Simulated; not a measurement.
# Ge3ScP, r2SCAN: a self-consistent calculation at fixed positions

Program: an electronic-structure code (development build), plane waves with its own PAW datasets. The cell is a crystal's, with a point defect. It was generated, and needn't be a real material.

## Input

Lengths are in Å, energies in eV and positions fractional. Keys for the starting density, mixing and convergence are left out.

```yaml
crystal:
  lattice:
    - [4.402374, -0.003612, -0.001056]
    - [-0.003612, 4.403296, 0.000695]
    - [-0.001056, 0.000695, 4.402749]
  atoms:
    - { symbol: Ge, position: [0.00841, 0.480113, 0.502544] }
    - { symbol: Ge, position: [0.471652, 0.994653, 0.501253] }
    - { symbol: Ge, position: [0.535285, 0.498029, 0.011985] }
    - { symbol: Sc, position: [0.002687, 0.997755, 0.001995] }
    - { symbol: P, position: [0.592288, 0.573959, 0.582196] }
kpoints:
  mp_grid: { grid: [4, 4, 4], shift: [0.5, 0.5, 0.5] }
magnetization:
  spin_polarized: false
scf:
  occupations: { method: fermi_dirac }
  lower_state_search: "off"
hamiltonian:
  pseudopotentials: { kind: paw }
  xc: r2scan
basis:
  ecutwfc: 500
```

## Result

- Free energy: -15802.4320 eV per cell, -3160.4864 eV per atom (its zero depends on the PAW datasets)
- Energy extrapolated to zero smearing: -15802.3750 eV per cell
- Valence electrons: 58
- k-points at the start of the run: 32
- Spin: not polarised

Electrons near each atom are the smooth valence density's integral over a sphere (radii in Å: Ge 1.40, Sc 1.40, P 1.39). The spheres may overlap, only waves up to 11 Å⁻¹ are summed, and the values aren't ionic charges.

| Atom | Electrons |
|---|---|
| Ge 1 | 13.59 |
| Ge 2 | 13.48 |
| Ge 3 | 13.54 |
| Sc 4 | 9.51 |
| P 5 | 6.35 |

Long-wave Fourier components of the smooth valence density, as its integral over the cell times exp(-iG·r), in electrons:

| h k l | d, Å | Re | Im |
|---|---|---|---|
| 0 1 0 | 4.403 | -6.16 | 0.30 |
| 0 0 1 | 4.403 | -6.19 | 0.84 |
| 1 0 0 | 4.402 | -5.61 | 1.45 |
| 1 -1 0 | 3.116 | -1.52 | -2.41 |
| 0 1 1 | 3.114 | -2.43 | -0.27 |
| 1 0 -1 | 3.114 | -1.55 | 3.50 |
| 0 1 -1 | 3.113 | -1.55 | 0.37 |
| 1 0 1 | 3.112 | -2.31 | 3.27 |
| 1 1 0 | 3.111 | -2.47 | -6.70 |
| 1 -1 -1 | 2.544 | 30.1 | -2.11 |
| 1 -1 1 | 2.543 | 29.9 | -2.58 |
| 1 1 -1 | 2.541 | 30.2 | 2.24 |
| 1 1 1 | 2.540 | 31.1 | 1.08 |
| 0 2 0 | 2.202 | 28.3 | 2.23 |

This state isn't known to be the ground state.
